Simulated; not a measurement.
# O8Re2Tl2, PBE: a self-consistent calculation at fixed positions

Program: an electronic-structure code (development build), plane waves with its own PAW datasets. The cell is a known structure type with other elements put in, then strained and with its atoms displaced. It was generated, and needn't be a real material.

## Input

Lengths are in Å, energies in eV and positions fractional. Keys for the starting density, mixing and convergence are left out.

```yaml
crystal:
  lattice:
    - [3.82561, -0.048083, -0.010621]
    - [2.006203, -7.551107, -0.079364]
    - [0.015311, -0.054957, -5.593331]
  atoms:
    - { symbol: O, position: [0.178217, 0.620001, 0.518784] }
    - { symbol: O, position: [0.799511, 0.376519, 0.018135] }
    - { symbol: O, position: [0.810565, 0.368726, 0.486941] }
    - { symbol: O, position: [0.18255, 0.63068, 0.973039] }
    - { symbol: Re, position: [0.07466, 0.835275, 0.753554] }
    - { symbol: Re, position: [0.91281, 0.175524, 0.250452] }
    - { symbol: Tl, position: [0.32379, 0.373508, 0.747579] }
    - { symbol: Tl, position: [0.707196, 0.629193, 0.254762] }
    - { symbol: O, position: [0.589635, 0.817742, 0.75081] }
    - { symbol: O, position: [0.418646, 0.179222, 0.251903] }
    - { symbol: O, position: [0.98928, 0.005927, 0.00596] }
    - { symbol: O, position: [0.000898, 0.998573, 0.498007] }
kpoints:
  mp_grid: { grid: [5, 3, 3], shift: [0.0, 0.5, 0.0] }
magnetization:
  spin_polarized: false
scf:
  occupations: { method: fermi_dirac }
  lower_state_search: "off"
hamiltonian:
  pseudopotentials: { kind: paw }
  xc: pbe
basis:
  ecutwfc: 420
```

## Result

- Free energy: -49158.3418 eV per cell, -4096.5285 eV per atom (its zero depends on the PAW datasets)
- Energy extrapolated to zero smearing: -49158.2531 eV per cell
- Valence electrons: 104
- k-points at the start of the run: 23
- Spin: not polarised

Electrons near each atom are the smooth valence density's integral over a sphere (radii in Å: O 0.95, Re 1.40, Tl 1.40). The spheres may overlap, only waves up to 11 Å⁻¹ are summed, and the values aren't ionic charges.

| Atom | Electrons |
|---|---|
| O 1 | 5.60 |
| O 2 | 5.63 |
| O 3 | 5.64 |
| O 4 | 5.64 |
| Re 5 | 14.45 |
| Re 6 | 14.55 |
| Tl 7 | 11.20 |
| Tl 8 | 11.17 |
| O 9 | 5.76 |
| O 10 | 5.77 |
| O 11 | 5.75 |
| O 12 | 5.79 |

Long-wave Fourier components of the smooth valence density, as its integral over the cell times exp(-iG·r), in electrons:

| h k l | d, Å | Re | Im |
|---|---|---|---|
| 0 1 0 | 7.524 | -3.04 | -0.51 |
| 0 0 1 | 5.593 | -0.33 | 0.23 |
| 0 1 1 | 4.531 | -16.5 | 0.22 |
| 0 1 -1 | 4.447 | 17.3 | 0.54 |
| 0 2 0 | 3.762 | -7.90 | 0.29 |
| 1 1 0 | 3.729 | 18.8 | 1.53 |
| 1 0 0 | 3.685 | 19.7 | 2.11 |
| 0 2 1 | 3.150 | -33.7 | 0.81 |
| 1 1 1 | 3.117 | -17.8 | 1.18 |
| 0 2 -1 | 3.094 | 32.7 | -0.86 |
| 1 1 -1 | 3.088 | 19.2 | -0.88 |
| 1 2 0 | 3.079 | 5.99 | -2.45 |
| 1 0 1 | 3.077 | 18.3 | -0.56 |
| 1 0 -1 | 3.077 | -18.6 | 1.03 |

This state isn't known to be the ground state.
